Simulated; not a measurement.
# Nb2Si2S2, r2SCAN: a self-consistent calculation at fixed positions

Program: an electronic-structure code (development build), plane waves with its own PAW datasets. The cell is a known structure type with other elements put in, at an estimated volume. It was generated, and needn't be a real material.

## Input

Lengths are in Å, energies in eV and positions fractional. Keys for the starting density, mixing and convergence are left out.

```yaml
crystal:
  lattice:
    - [0.0, 0.0, 4.70034736]
    - [3.37535791, 0.0, 0.0]
    - [1.68767946, 6.01071106, -2.35017317]
  atoms:
    - { symbol: Nb, position: [0.6188, 0.8812, 0.2376] }
    - { symbol: Nb, position: [0.3812, 0.1188, 0.7624] }
    - { symbol: Si, position: [0.221, 0.5, 0.0] }
    - { symbol: Si, position: [0.779, 0.5, 0.0] }
    - { symbol: S, position: [0.211, 0.789, 0.422] }
    - { symbol: S, position: [0.789, 0.211, 0.578] }
kpoints:
  mp_grid: { grid: [4, 6, 3], shift: [0.5, 0.0, 0.5] }
magnetization:
  spin_polarized: false
scf:
  occupations: { method: fermi_dirac, width: 0.0637 }
  lower_state_search: "off"
hamiltonian:
  pseudopotentials: { kind: paw }
  xc: r2scan
basis:
  ecutwfc: 500
```

## Result

- Free energy: -12220.2567 eV per cell, -2036.7095 eV per atom (its zero depends on the PAW datasets)
- Energy extrapolated to zero smearing: -12220.2500 eV per cell
- Valence electrons: 46
- k-points at the start of the run: 36
- Spin: not polarised

Electrons near each atom are the smooth valence density's integral over a sphere (radii in Å: Nb 1.40, Si 1.40, S 1.32). The spheres may overlap, only waves up to 11 Å⁻¹ are summed, and the values aren't ionic charges.

| Atom | Electrons |
|---|---|
| Nb 1 | 11.52 |
| Nb 2 | 11.52 |
| Si 3 | 3.98 |
| Si 4 | 3.98 |
| S 5 | 5.42 |
| S 6 | 5.42 |

Long-wave Fourier components of the smooth valence density, as its integral over the cell times exp(-iG·r), in electrons:

| h k l | d, Å | Re | Im |
|---|---|---|---|
| 0 0 1 | 6.011 | -0.98 | 0.00 |
| 1 0 0 | 4.378 | -11.0 | 0.00 |
| 1 0 -1 | 4.378 | -11.0 | 0.00 |
| 0 1 0 | 3.250 | 9.44 | 0.00 |
| 0 1 1 | 3.250 | 9.44 | 0.00 |
| 1 0 1 | 3.049 | 5.22 | 0.00 |
| 1 0 -2 | 3.049 | 5.22 | 0.00 |
| 0 0 2 | 3.005 | -8.16 | 0.00 |
| 1 1 0 | 2.742 | -8.04 | 0.00 |
| 1 -1 -1 | 2.742 | -8.04 | 0.00 |
| 0 1 2 | 2.582 | -10.8 | 0.00 |
| 0 1 -1 | 2.582 | -10.8 | 0.00 |
| 1 1 1 | 2.494 | -4.21 | 0.00 |
| 1 1 -1 | 2.494 | -4.21 | 0.00 |

This state isn't known to be the ground state.
